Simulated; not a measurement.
# Al2O4, a composed functional: a self-consistent calculation at fixed positions

Program: an electronic-structure code (development build), plane waves with its own PAW datasets. The cell is a known structure type with other elements put in, then strained and with its atoms displaced. It was generated, and needn't be a real material.

## Input

Lengths are in Å, energies in eV and positions fractional. Keys for the starting density, mixing and convergence are left out.

```yaml
crystal:
  lattice:
    - [4.290044, -0.052122, -0.042634]
    - [-0.052122, 4.138878, -0.000388]
    - [-0.028666, -0.000261, 2.939073]
  atoms:
    - { symbol: Al, position: [0.996767, 0.00884, 0.986176] }
    - { symbol: Al, position: [0.49896, 0.490545, 0.495574] }
    - { symbol: O, position: [0.333549, 0.307214, 0.035784] }
    - { symbol: O, position: [0.167431, 0.81602, 0.513905] }
    - { symbol: O, position: [0.67894, 0.716149, 0.031523] }
    - { symbol: O, position: [0.832816, 0.216832, 0.485109] }
kpoints:
  mp_grid: { grid: [4, 4, 6], shift: [0.5, 0.5, 0.0] }
magnetization:
  spin_polarized: false
scf:
  occupations: { method: gaussian, width: 0.0305 }
  lower_state_search: "off"
hamiltonian:
  pseudopotentials: { kind: paw }
  xc: { exchange: { pbe: 0.48, rpbe: 0.52 }, correlation: pbesol }
basis:
  ecutwfc: 420
```

## Result

- Free energy: -3362.5711 eV per cell, -560.4285 eV per atom (its zero depends on the PAW datasets)
- Energy extrapolated to zero smearing: -3362.5686 eV per cell
- Valence electrons: 30
- k-points at the start of the run: 48
- Spin: not polarised

Electrons near each atom are the smooth valence density's integral over a sphere (radii in Å: Al 1.40, O 0.95). The spheres may overlap, only waves up to 11 Å⁻¹ are summed, and the values aren't ionic charges.

| Atom | Electrons |
|---|---|
| Al 1 | 4.61 |
| Al 2 | 4.47 |
| O 3 | 5.83 |
| O 4 | 5.74 |
| O 5 | 5.76 |
| O 6 | 5.78 |

Long-wave Fourier components of the smooth valence density, as its integral over the cell times exp(-iG·r), in electrons:

| h k l | d, Å | Re | Im |
|---|---|---|---|
| 1 0 0 | 4.288 | 0.32 | 0.20 |
| 0 1 0 | 4.138 | 0.25 | -0.26 |
| 1 -1 0 | 3.015 | 3.78 | -0.32 |
| 1 1 0 | 2.942 | 3.20 | -0.14 |
| 0 0 1 | 2.939 | -0.12 | -1.90 |
| 1 0 -1 | 2.447 | -7.56 | -0.67 |
| 1 0 1 | 2.402 | -6.42 | 0.90 |
| 0 1 -1 | 2.397 | -3.42 | -0.16 |
| 0 1 1 | 2.395 | -4.87 | 0.97 |
| 2 0 0 | 2.144 | -7.13 | 0.32 |
| 1 -1 -1 | 2.119 | 10.2 | 2.00 |
| 1 1 -1 | 2.094 | -10.9 | 0.24 |
| 1 -1 1 | 2.091 | 11.0 | -0.66 |
| 0 2 0 | 2.069 | -10.4 | 1.89 |

This state isn't known to be the ground state.
